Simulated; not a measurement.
# O2AgN, PBE: a self-consistent calculation at fixed positions

Program: an electronic-structure code (development build), plane waves with its own PAW datasets. The cell is a crystal's, with a point defect. It was generated, and needn't be a real material.

## Input

Lengths are in Å, energies in eV and positions fractional. Keys for the starting density, mixing and convergence are left out.

```yaml
crystal:
  lattice:
    - [2.634631, 1.565577, 2.902881]
    - [-2.652706, 1.597409, 2.902603]
    - [0.01853, -2.927692, 2.778037]
  atoms:
    - { symbol: O, position: [0.551391, 0.557668, 0.159547] }
    - { symbol: O, position: [0.164036, 0.558089, 0.556884] }
    - { symbol: Ag, position: [0.999447, 0.005378, 0.994309] }
    - { symbol: "N", position: [0.429286, 0.431623, 0.42472] }
kpoints:
  mp_grid: { grid: [5, 5, 5], shift: [0.5, 0.5, 0.0] }
magnetization:
  spin_polarized: false
scf:
  occupations: { method: fermi_dirac }
  lower_state_search: "off"
hamiltonian:
  pseudopotentials: { kind: paw }
  xc: pbe
basis:
  ecutwfc: 420
```

## Result

- Free energy: -9104.0354 eV per cell, -2276.0089 eV per atom (its zero depends on the PAW datasets)
- Energy extrapolated to zero smearing: -9104.0354 eV per cell
- Valence electrons: 36
- k-points at the start of the run: 63
- Spin: not polarised

Electrons near each atom are the smooth valence density's integral over a sphere (radii in Å: O 0.95, Ag 1.40, N 1.02). The spheres may overlap, only waves up to 11 Å⁻¹ are summed, and the values aren't ionic charges.

| Atom | Electrons |
|---|---|
| O 1 | 6.11 |
| O 2 | 6.06 |
| Ag 3 | 17.70 |
| N 4 | 6.57 |

Long-wave Fourier components of the smooth valence density, as the integral over the cell of the density times exp(-iG·r), in electrons:

| h k l | d, Å | Re | Im |
|---|---|---|---|
| 0 1 0 | 4.090 | 2.10 | 1.46 |
| 1 0 0 | 4.057 | 9.34 | -4.24 |
| 0 0 1 | 3.900 | 9.38 | -3.54 |
| 1 1 0 | 3.194 | 18.0 | 3.72 |
| 1 0 1 | 3.089 | 13.0 | 11.6 |
| 0 1 1 | 3.072 | 17.2 | 3.94 |
| 1 1 1 | 2.858 | 10.3 | -11.4 |
| 1 -1 0 | 2.643 | 14.9 | 2.81 |
| 0 1 -1 | 2.625 | 14.8 | -3.03 |
| 1 0 -1 | 2.597 | 7.84 | -0.46 |
| 1 1 -1 | 2.208 | 12.6 | -3.53 |
| 1 -1 1 | 2.199 | 11.2 | -5.63 |
| 1 -1 -1 | 2.177 | 12.4 | 3.01 |
| 0 2 0 | 2.045 | 14.4 | -3.03 |

This state isn't known to be the ground state.
